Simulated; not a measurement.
# LuPd2Sn, r2SCAN: a self-consistent calculation at fixed positions

Program: an electronic-structure code (development build), plane waves with its own PAW datasets. The cell is a known structure type with other elements put in, at an estimated volume. It was generated, and needn't be a real material.

## Input

Lengths are in Å, energies in eV and positions fractional. Keys for the starting density, mixing and convergence are left out.

```yaml
crystal:
  lattice:
    - [0.0, 3.328193, 3.328193]
    - [3.328193, 0.0, 3.328193]
    - [3.328193, 3.328193, 0.0]
  atoms:
    - { symbol: Lu, position: [0.5, 0.5, 0.5] }
    - { symbol: Pd, position: [0.25, 0.25, 0.25] }
    - { symbol: Pd, position: [0.75, 0.75, 0.75] }
    - { symbol: Sn, position: [0.0, 0.0, 0.0] }
kpoints:
  mp_grid: { grid: [5, 5, 5], shift: [0.0, 0.0, 0.0] }
magnetization:
  spin_polarized: false
scf:
  occupations: { method: gaussian, width: 0.1106 }
  lower_state_search: "off"
hamiltonian:
  pseudopotentials: { kind: paw }
  xc: r2scan
basis:
  ecutwfc: 500
```

## Result

- Free energy: -34757.4174 eV per cell, -8689.3543 eV per atom (its zero depends on the PAW datasets)
- Energy extrapolated to zero smearing: -34757.4107 eV per cell
- Valence electrons: 75
- k-points at the start of the run: 10
- Spin: not polarised

Electrons near each atom are the smooth valence density's integral over a sphere (radii in Å: Lu 1.40, Pd 1.40, Sn 1.40). The spheres may overlap, only waves up to 11 Å⁻¹ are summed, and the values aren't ionic charges.

| Atom | Electrons |
|---|---|
| Lu 1 | 22.95 |
| Pd 2 | 17.41 |
| Pd 3 | 17.41 |
| Sn 4 | 12.35 |

Long-wave Fourier components of the smooth valence density, as its integral over the cell times exp(-iG·r), in electrons:

| h k l | d, Å | Re | Im |
|---|---|---|---|
| 0 0 1 | 3.843 | -9.63 | 0.00 |
| 0 1 0 | 3.843 | -9.63 | 0.00 |
| 1 0 0 | 3.843 | -9.63 | 0.00 |
| 1 1 1 | 3.843 | -9.63 | 0.00 |
| 0 1 1 | 3.328 | 1.80 | 0.00 |
| 1 0 1 | 3.328 | 1.80 | 0.00 |
| 1 1 0 | 3.328 | 1.80 | 0.00 |
| 0 1 -1 | 2.353 | 39.3 | 0.00 |
| 1 0 -1 | 2.353 | 39.3 | 0.00 |
| 1 1 2 | 2.353 | 39.3 | 0.00 |
| 1 2 1 | 2.353 | 39.3 | 0.00 |
| 1 -1 0 | 2.353 | 39.3 | 0.00 |
| 2 1 1 | 2.353 | 39.3 | 0.00 |
| 0 1 2 | 2.007 | -7.37 | 0.00 |

This state isn't known to be the ground state.
